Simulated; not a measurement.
# Au3Cd, PBE: a self-consistent calculation at fixed positions

Program: an electronic-structure code (development build), plane waves with its own PAW datasets. The cell is strained, with displaced atoms. It was generated, and needn't be a real material.

## Input

Lengths are in Å, energies in eV and positions fractional. Keys for the starting density, mixing and convergence are left out.

```yaml
crystal:
  lattice:
    - [4.201091, -0.002943, 0.000386]
    - [-0.002943, 4.196861, -0.009724]
    - [0.000388, -0.009776, 4.229303]
  atoms:
    - { symbol: Au, position: [0.99792, 0.428949, 0.47489] }
    - { symbol: Au, position: [0.535433, 0.957298, 0.445517] }
    - { symbol: Cd, position: [0.04486, 0.96411, 0.929302] }
    - { symbol: Au, position: [0.498595, 0.502112, 0.975226] }
kpoints:
  mp_grid: { grid: [4, 4, 4], shift: [0.5, 0.5, 0.5] }
magnetization:
  spin_polarized: false
scf:
  occupations: { method: cold, width: 0.0104 }
  lower_state_search: "off"
hamiltonian:
  pseudopotentials: { kind: paw }
  xc: pbe
basis:
  ecutwfc: 420
```

## Result

- Free energy: -47702.7899 eV per cell, -11925.6975 eV per atom (its zero depends on the PAW datasets)
- Energy extrapolated to zero smearing: -47702.7899 eV per cell
- Valence electrons: 77
- k-points at the start of the run: 32
- Spin: not polarised

Electrons near each atom are the smooth valence density's integral over a sphere (radii in Å: Au 1.40, Cd 1.40). The spheres may overlap, only waves up to 11 Å⁻¹ are summed, and the values aren't ionic charges.

| Atom | Electrons |
|---|---|
| Au 1 | 17.81 |
| Au 2 | 17.82 |
| Cd 3 | 18.78 |
| Au 4 | 17.82 |

Long-wave Fourier components of the smooth valence density, as its integral over the cell times exp(-iG·r), in electrons:

| h k l | d, Å | Re | Im |
|---|---|---|---|
| 0 0 1 | 4.229 | 0.63 | 1.94 |
| 1 0 0 | 4.201 | 1.07 | -1.17 |
| 0 1 0 | 4.197 | 1.86 | 1.33 |
| 0 1 -1 | 2.986 | 1.13 | 3.26 |
| 1 0 1 | 2.981 | 1.80 | -0.34 |
| 1 0 -1 | 2.980 | -3.21 | -11.8 |
| 0 1 1 | 2.972 | -0.99 | 6.59 |
| 1 -1 0 | 2.971 | 2.50 | 4.14 |
| 1 1 0 | 2.967 | 2.94 | -6.49 |
| 1 -1 1 | 2.435 | 38.9 | -3.00 |
| 1 1 -1 | 2.433 | 37.1 | -6.90 |
| 1 -1 -1 | 2.427 | 29.9 | -22.6 |
| 1 1 1 | 2.425 | 36.0 | 14.6 |
| 0 0 2 | 2.115 | 26.9 | 17.3 |

This state isn't known to be the ground state.
